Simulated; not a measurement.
# BeH4, r2SCAN: a self-consistent calculation at fixed positions

Program: an electronic-structure code (development build), plane waves with its own PAW datasets. The system is an isolated atom, molecule or cluster in a periodic box.

## Input

Lengths are in Å, energies in eV and positions fractional. Keys for the starting density, mixing and convergence are left out.

```yaml
crystal:
  lattice:
    - [11.009919, 0.0, 0.0]
    - [0.0, 11.009919, 0.0]
    - [0.0, 0.0, 11.009919]
  atoms:
    - { symbol: Be, position: [0.5, 0.5, 0.5] }
    - { symbol: H, position: [0.60540742, 0.5, 0.5] }
    - { symbol: H, position: [0.5, 0.60540742, 0.5] }
    - { symbol: H, position: [0.39459258, 0.5, 0.5] }
    - { symbol: H, position: [0.5, 0.39459258, 0.5] }
kpoints:
  mp_grid: { grid: [1, 1, 1], shift: [0.0, 0.0, 0.0] }
magnetization:
  spin_polarized: false
scf:
  occupations: { method: gaussian, width: 0.0149 }
  lower_state_search: "off"
hamiltonian:
  pseudopotentials: { kind: paw }
  xc: r2scan
basis:
  ecutwfc: 500
```

## Result

- Free energy: -152.3263 eV per cell, -30.4653 eV per atom (its zero depends on the PAW datasets)
- Energy extrapolated to zero smearing: -152.3263 eV per cell
- Valence electrons: 6
- k-points at the start of the run: 1
- Spin: not polarised

Electrons near each atom are the smooth valence density's integral over a sphere (radii in Å: Be 1.31, H 0.66). The spheres may overlap, only waves up to 11 Å⁻¹ are summed, and the values aren't ionic charges.

| Atom | Electrons |
|---|---|
| Be 1 | 3.53 |
| H 2 | 0.70 |
| H 3 | 0.70 |
| H 4 | 0.70 |
| H 5 | 0.70 |

Long-wave Fourier components of the smooth valence density, as its integral over the cell times exp(-iG·r), in electrons:

| h k l | d, Å | Re | Im |
|---|---|---|---|
| 0 0 1 | 11.010 | -5.76 | 0.00 |
| 0 1 0 | 11.010 | -5.28 | 0.00 |
| 1 0 0 | 11.010 | -5.28 | 0.00 |
| 0 1 1 | 7.785 | 5.07 | 0.00 |
| 0 1 -1 | 7.785 | 5.07 | 0.00 |
| 1 0 1 | 7.785 | 5.07 | 0.00 |
| 1 0 -1 | 7.785 | 5.07 | 0.00 |
| 1 1 0 | 7.785 | 4.62 | 0.00 |
| 1 -1 0 | 7.785 | 4.62 | 0.00 |
| 1 1 1 | 6.357 | -4.44 | 0.00 |
| 1 1 -1 | 6.357 | -4.44 | 0.00 |
| 1 -1 1 | 6.357 | -4.44 | 0.00 |
| 1 -1 -1 | 6.357 | -4.44 | 0.00 |
| 0 0 2 | 5.505 | 5.11 | 0.00 |

This state isn't known to be the ground state.
